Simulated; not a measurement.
# YbB2Ru3, PBE0: a self-consistent calculation at fixed positions

Program: an electronic-structure code (development build), plane waves with its own PAW datasets. The cell is strained, with displaced atoms. It was generated, and needn't be a real material.

## Input

Lengths are in Å, energies in eV and positions fractional. Keys for the starting density, mixing and convergence are left out.

```yaml
crystal:
  lattice:
    - [2.787682, 4.829296, 5.7e-05]
    - [-2.787338, 4.829097, -0.000138]
    - [0.000107, -2.6e-05, 3.069847]
  atoms:
    - { symbol: Yb, position: [0.966105, 0.035912, 0.985269] }
    - { symbol: B, position: [0.297203, 0.34284, 0.027815] }
    - { symbol: B, position: [0.68448, 0.6289, 0.931947] }
    - { symbol: Ru, position: [0.48549, 0.548088, 0.376516] }
    - { symbol: Ru, position: [0.564537, 0.974305, 0.469952] }
    - { symbol: Ru, position: [0.988983, 0.477822, 0.443383] }
kpoints:
  mp_grid: { grid: [2, 2, 4], shift: [0, 0, 0] }
magnetization:
  spin_polarized: false
scf:
  occupations: { method: fermi_dirac }
hamiltonian:
  pseudopotentials: { kind: paw }
  xc: pbe0
basis:
  ecutwfc: 420
```

## Result

The hybrid ran on the mesh above. Its free energy and density were then corrected to a 4×4×6 mesh, by adding the change that a PBE run showed between the two meshes.

- Free energy: -31743.4733 eV per cell, -5290.5789 eV per atom (its zero depends on the PAW datasets)
- Valence electrons: 78
- k-points at the start of the run: 12
- Spin: not polarised

Electrons near each atom are the smooth valence density's integral over a sphere (radii in Å: Yb 1.40, B 1.15, Ru 1.40). The spheres may overlap, only waves up to 11 Å⁻¹ are summed, and the values aren't ionic charges.

| Atom | Electrons |
|---|---|
| Yb 1 | 22.22 |
| B 2 | 2.94 |
| B 3 | 3.36 |
| Ru 4 | 15.53 |
| Ru 5 | 15.31 |
| Ru 6 | 15.69 |

Long-wave Fourier components of the smooth valence density, as its integral over the cell times exp(-iG·r), in electrons:

| h k l | d, Å | Re | Im |
|---|---|---|---|
| 1 1 0 | 4.829 | 5.39 | -2.90 |
| 1 0 0 | 4.829 | 6.35 | 9.10 |
| 0 1 0 | 4.828 | 4.55 | -0.62 |
| 0 0 1 | 3.070 | -6.60 | -10.4 |
| 2 1 0 | 2.788 | 7.13 | -3.07 |
| 1 2 0 | 2.788 | 9.10 | 5.05 |
| 1 -1 0 | 2.788 | 8.16 | 15.5 |
| 1 1 -1 | 2.591 | 24.6 | 0.58 |
| 1 1 1 | 2.591 | 22.8 | 0.58 |
| 1 0 1 | 2.591 | 18.9 | 5.40 |
| 0 1 -1 | 2.591 | 17.3 | -13.6 |
| 1 0 -1 | 2.591 | 20.1 | -5.75 |
| 0 1 1 | 2.591 | 20.0 | 2.60 |
| 2 2 0 | 2.415 | 33.9 | -4.22 |

This state isn't known to be the ground state.
